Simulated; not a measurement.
# Hg2In4S8, a composed functional: a self-consistent calculation at fixed positions

Program: an electronic-structure code (development build), plane waves with its own PAW datasets. The cell is a crystal's, with a point defect. It was generated, and needn't be a real material.

## Input

Lengths are in Å, energies in eV and positions fractional. Keys for the starting density, mixing and convergence are left out.

```yaml
crystal:
  lattice:
    - [0.02484, 5.506051, 5.656908]
    - [5.560312, 0.229873, 5.451874]
    - [5.622165, 5.362871, 0.168021]
  atoms:
    - { symbol: Hg, position: [0.998582, 0.000875, 9.1e-05] }
    - { symbol: Hg, position: [0.253641, 0.247959, 0.242982] }
    - { symbol: In, position: [0.627396, 0.625864, 0.620121] }
    - { symbol: S, position: [0.120544, 0.607116, 0.627887] }
    - { symbol: In, position: [0.631739, 0.630059, 0.127725] }
    - { symbol: In, position: [0.623844, 0.126873, 0.624656] }
    - { symbol: S, position: [0.377533, 0.402063, 0.39215] }
    - { symbol: S, position: [0.408438, 0.863413, 0.85642] }
    - { symbol: In, position: [0.386743, 0.380151, 0.838864] }
    - { symbol: S, position: [0.853794, 0.430043, 0.866464] }
    - { symbol: S, position: [0.836129, 0.376126, 0.383147] }
    - { symbol: S, position: [0.858153, 0.871349, 0.849836] }
    - { symbol: S, position: [0.380196, 0.837288, 0.396375] }
    - { symbol: S, position: [0.873739, 0.84035, 0.418139] }
kpoints:
  mp_grid: { grid: [3, 3, 3], shift: [0.0, 0.0, 0.0] }
magnetization:
  spin_polarized: false
scf:
  occupations: { method: gaussian, width: 0.0713 }
  lower_state_search: "off"
hamiltonian:
  pseudopotentials: { kind: paw }
  xc: { exchange: rpw86, correlation: pbe }
basis:
  ecutwfc: 420
```

## Result

- Free energy: -57703.3399 eV per cell, -4121.6671 eV per atom (its zero depends on the PAW datasets)
- Energy extrapolated to zero smearing: -57703.3335 eV per cell
- Valence electrons: 140
- k-points at the start of the run: 14
- Spin: not polarised

Electrons near each atom are the smooth valence density's integral over a sphere (radii in Å: Hg 1.40, In 1.40, S 1.32). The spheres may overlap, only waves up to 11 Å⁻¹ are summed, and the values aren't ionic charges.

| Atom | Electrons |
|---|---|
| Hg 1 | 18.49 |
| Hg 2 | 18.65 |
| In 3 | 11.56 |
| S 4 | 5.14 |
| In 5 | 11.51 |
| In 6 | 11.62 |
| S 7 | 5.26 |
| S 8 | 5.32 |
| In 9 | 11.70 |
| S 10 | 5.30 |
| S 11 | 5.40 |
| S 12 | 5.31 |
| S 13 | 5.30 |
| S 14 | 5.32 |

Long-wave Fourier components of the smooth valence density, as the integral over the cell of the density times exp(-iG·r), in electrons:

| h k l | d, Å | Re | Im |
|---|---|---|---|
| 1 1 1 | 6.463 | -3.59 | 6.57 |
| 1 0 0 | 6.422 | -10.1 | 1.94 |
| 0 0 1 | 6.192 | 6.19 | 2.40 |
| 0 1 0 | 6.099 | -1.76 | -6.99 |
| 0 1 1 | 5.578 | 2.13 | -0.91 |
| 1 1 0 | 5.460 | -0.81 | 0.26 |
| 1 0 1 | 5.310 | 0.99 | -12.3 |
| 2 1 1 | 3.946 | 41.6 | -2.03 |
| 1 0 -1 | 3.917 | 30.6 | 1.48 |
| 1 2 1 | 3.887 | 30.5 | 3.90 |
| 1 1 2 | 3.877 | 20.0 | 0.28 |
| 1 -1 0 | 3.815 | 40.9 | -1.22 |
| 0 1 -1 | 3.682 | 19.1 | -0.16 |
| 1 2 2 | 3.373 | 31.3 | -25.4 |

This state isn't known to be the ground state.
